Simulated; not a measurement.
# DyCl6LiCs2, r2SCAN: a self-consistent calculation at fixed positions

Program: an electronic-structure code (development build), plane waves with its own PAW datasets. The cell is a known structure type with other elements put in, then strained and with its atoms displaced. It was generated, and needn't be a real material.

## Input

Lengths are in Å, energies in eV and positions fractional. Keys for the starting density, mixing and convergence are left out.

```yaml
crystal:
  lattice:
    - [0.040651, 7.382863, -0.022563]
    - [7.185941, 0.040651, 0.036081]
    - [3.587446, 3.727922, -5.253106]
  atoms:
    - { symbol: Dy, position: [0.979304, 0.002023, 0.012549] }
    - { symbol: Cl, position: [0.255408, 0.256714, 0.476979] }
    - { symbol: Cl, position: [0.738099, 0.764433, 0.526644] }
    - { symbol: Li, position: [0.498085, 0.489039, 0.005461] }
    - { symbol: Cl, position: [0.271096, 0.249301, 0.984444] }
    - { symbol: Cl, position: [0.241951, 0.75307, 0.00475] }
    - { symbol: Cl, position: [0.756689, 0.752194, 0.983955] }
    - { symbol: Cl, position: [0.751246, 0.229336, 0.011838] }
    - { symbol: Cs, position: [0.759591, 0.239871, 0.497309] }
    - { symbol: Cs, position: [0.263395, 0.749488, 0.48696] }
kpoints:
  mp_grid: { grid: [3, 3, 4], shift: [0.0, 0.5, 0.5] }
magnetization:
  spin_polarized: false
scf:
  occupations: { method: fermi_dirac }
  lower_state_search: standard
hamiltonian:
  pseudopotentials: { kind: paw }
  xc: r2scan
basis:
  ecutwfc: 500
```

## Result

- Free energy: -28714.9587 eV per cell, -2871.4959 eV per atom (its zero depends on the PAW datasets)
- Energy extrapolated to zero smearing: -28714.8283 eV per cell
- Valence electrons: 83
- k-points at the start of the run: 18
- Spin: not polarised

Electrons near each atom are the smooth valence density's integral over a sphere (radii in Å: Dy 1.40, Cl 1.28, Li 1.40, Cs 1.40). The spheres may overlap, only waves up to 11 Å⁻¹ are summed, and the values aren't ionic charges.

| Atom | Electrons |
|---|---|
| Dy 1 | 17.85 |
| Cl 2 | 6.24 |
| Cl 3 | 6.26 |
| Li 4 | 2.60 |
| Cl 5 | 6.26 |
| Cl 6 | 6.26 |
| Cl 7 | 6.27 |
| Cl 8 | 6.35 |
| Cs 9 | 6.69 |
| Cs 10 | 6.68 |

Long-wave Fourier components of the smooth valence density, as its integral over the cell times exp(-iG·r), in electrons:

| h k l | d, Å | Re | Im |
|---|---|---|---|
| 1 0 1 | 6.061 | 13.3 | 0.84 |
| 1 0 0 | 6.025 | 13.6 | 2.14 |
| 0 1 0 | 5.961 | 16.4 | -0.31 |
| 0 1 1 | 5.906 | 13.2 | -1.38 |
| 0 0 1 | 5.260 | 18.1 | -1.32 |
| 1 1 1 | 5.178 | 18.0 | 0.17 |
| 1 -1 0 | 5.120 | 18.0 | 3.88 |
| 1 1 0 | 3.695 | 15.5 | 3.47 |
| 2 0 1 | 3.691 | 15.4 | 2.80 |
| 1 -1 1 | 3.690 | 15.6 | 0.51 |
| 1 1 2 | 3.685 | 15.9 | -0.66 |
| 1 -1 -1 | 3.648 | 15.1 | -0.81 |
| 0 2 1 | 3.593 | 15.0 | -2.87 |
| 1 0 2 | 3.175 | 13.7 | -0.32 |

This state isn't known to be the ground state.
